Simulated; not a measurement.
# Li2Nd2O4, PBE: a self-consistent calculation at fixed positions

Program: an electronic-structure code (development build), plane waves with its own PAW datasets. The cell is a known structure type with other elements put in, at an estimated volume. It was generated, and needn't be a real material.

## Input

Lengths are in Å, energies in eV and positions fractional. Keys for the starting density, mixing and convergence are left out.

```yaml
crystal:
  lattice:
    - [3.18882168, 0.0, 0.0]
    - [-1.59441084, 2.76160355, 0.0]
    - [0.0, -3.68213137, 10.92484688]
  atoms:
    - { symbol: Li, position: [0.5, 0.0, 0.25] }
    - { symbol: Li, position: [0.5, 0.0, 0.75] }
    - { symbol: Nd, position: [0.0, 0.0, 0.0] }
    - { symbol: Nd, position: [0.0, 0.0, 0.5] }
    - { symbol: O, position: [0.262, 0.524, 0.393] }
    - { symbol: O, position: [0.262, 0.524, 0.893] }
    - { symbol: O, position: [0.738, 0.476, 0.107] }
    - { symbol: O, position: [0.738, 0.476, 0.607] }
kpoints:
  mp_grid: { grid: [7, 7, 2], shift: [0.0, 0.5, 0.5] }
magnetization:
  spin_polarized: true
scf:
  occupations: { method: fermi_dirac }
hamiltonian:
  pseudopotentials: { kind: paw }
  xc: pbe
basis:
  ecutwfc: 420
```

## Result

- Free energy: -17349.2961 eV per cell, -2168.6620 eV per atom (its zero depends on the PAW datasets)
- Energy extrapolated to zero smearing: -17349.1965 eV per cell
- Valence electrons: 58
- k-points at the start of the run: 28
- Spin: collinear
- Total spin moment of the cell: about 6.0 μB

Electrons near each atom are the smooth valence density's integral over a sphere (radii in Å: Li 1.40, Nd 1.40, O 0.95). The spheres may overlap, only waves up to 11 Å⁻¹ are summed, and the values aren't ionic charges. The spin moments are the program's own, from other spheres that don't overlap.

| Atom | Electrons | Spin moment, μB |
|---|---|---|
| Li 1 | 2.60 | 0.00 |
| Li 2 | 2.60 | 0.00 |
| Nd 3 | 12.26 | 2.74 |
| Nd 4 | 12.26 | 2.74 |
| O 5 | 5.77 | -0.05 |
| O 6 | 5.77 | -0.05 |
| O 7 | 5.77 | -0.05 |
| O 8 | 5.77 | -0.05 |

Long-wave Fourier components of the smooth valence density, as its integral over the cell times exp(-iG·r), in electrons:

| h k l | d, Å | Re | Im |
|---|---|---|---|
| 0 0 2 | 5.462 | 21.8 | 0.00 |
| 0 0 4 | 2.731 | -0.09 | 0.00 |
| 1 0 0 | 2.723 | 6.85 | 0.00 |
| 1 -1 0 | 2.723 | 6.85 | 0.00 |
| 0 1 -2 | 2.723 | 6.85 | 0.00 |
| 0 1 0 | 2.617 | -1.87 | 0.00 |
| 1 0 -2 | 2.617 | -1.87 | 0.00 |
| 1 -1 2 | 2.617 | -1.87 | 0.00 |
| 1 0 2 | 2.290 | 25.7 | 0.00 |
| 1 -1 -2 | 2.290 | 25.7 | 0.00 |
| 0 1 -4 | 2.290 | 25.7 | 0.00 |
| 0 1 2 | 2.112 | -0.69 | 0.00 |
| 1 0 -4 | 2.112 | -0.69 | 0.00 |
| 1 -1 4 | 2.112 | -0.69 | 0.00 |

This state isn't known to be the ground state. An open f shell has many self-consistent states, and a run often ends in a higher one.
